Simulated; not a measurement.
# NbKO3, PBE with spin-orbit coupling: a self-consistent calculation at fixed positions

Program: an electronic-structure code (development build), plane waves with its own PAW datasets. The cell matches entry 2310011 of the Crystallography Open Database, at 1.030 times its volume per atom.

## Input

Lengths are in Å, energies in eV and positions fractional. Keys for the starting density, mixing and convergence are left out.

```yaml
crystal:
  lattice:
    - [-2.87712, 0.0, 2.888735]
    - [0.0, -4.010898, 0.0]
    - [2.87712, 0.0, 2.888735]
  atoms:
    - { symbol: Nb, position: [0.0, 0.0, 0.0], spin: 1, spin_axis: [0.70568, 0.0, 0.70853] }
    - { symbol: K, position: [0.517, 0.5, 0.517] }
    - { symbol: O, position: [0.021, 0.5, 0.021] }
    - { symbol: O, position: [0.031, 0.0, 0.539] }
    - { symbol: O, position: [0.539, 0.0, 0.031] }
kpoints:
  mp_grid: { grid: [5, 5, 5], shift: [0.5, 0.0, 0.5] }
magnetization:
  noncollinear: true
  spin_orbit: true
scf:
  occupations: { method: gaussian, width: 0.2283 }
hamiltonian:
  pseudopotentials: { kind: paw_fr }
  xc: pbe
basis:
  ecutwfc: 420
```

## Result

- Free energy: -7798.6037 eV per cell, -1559.7207 eV per atom (its zero depends on the PAW datasets)
- Energy extrapolated to zero smearing: -7798.6037 eV per cell
- Valence electrons: 40
- k-points at the start of the run: 65
- Spin: spinor wavefunctions, with every site's spin moment under 0.01 μB

Electrons near each atom are the smooth valence density's integral over a sphere (radii in Å: Nb 1.40, K 1.40, O 0.95). The spheres may overlap, only waves up to 11 Å⁻¹ are summed, and the values aren't ionic charges.

| Atom | Electrons |
|---|---|
| Nb 1 | 11.97 |
| K 2 | 7.91 |
| O 3 | 5.74 |
| O 4 | 5.74 |
| O 5 | 5.74 |

Long-wave Fourier components of the smooth valence density, as its integral over the cell times exp(-iG·r), in electrons:

| h k l | d, Å | Re | Im |
|---|---|---|---|
| 0 0 1 | 4.077 | 7.51 | 0.28 |
| 1 0 0 | 4.077 | 7.51 | 0.28 |
| 0 1 0 | 4.011 | 7.37 | 0.00 |
| 1 0 1 | 2.889 | 7.41 | 1.65 |
| 1 0 -1 | 2.877 | 6.79 | 0.00 |
| 0 1 1 | 2.859 | 6.78 | 0.32 |
| 0 1 -1 | 2.859 | 6.78 | -0.32 |
| 1 1 0 | 2.859 | 6.78 | 0.32 |
| 1 -1 0 | 2.859 | 6.78 | 0.32 |
| 1 1 1 | 2.344 | -9.05 | 4.96 |
| 1 -1 1 | 2.344 | -9.05 | 4.96 |
| 1 1 -1 | 2.338 | -9.94 | 0.00 |
| 1 -1 -1 | 2.338 | -9.94 | 0.00 |
| 0 0 2 | 2.038 | 15.5 | -4.16 |

This state isn't known to be the ground state.
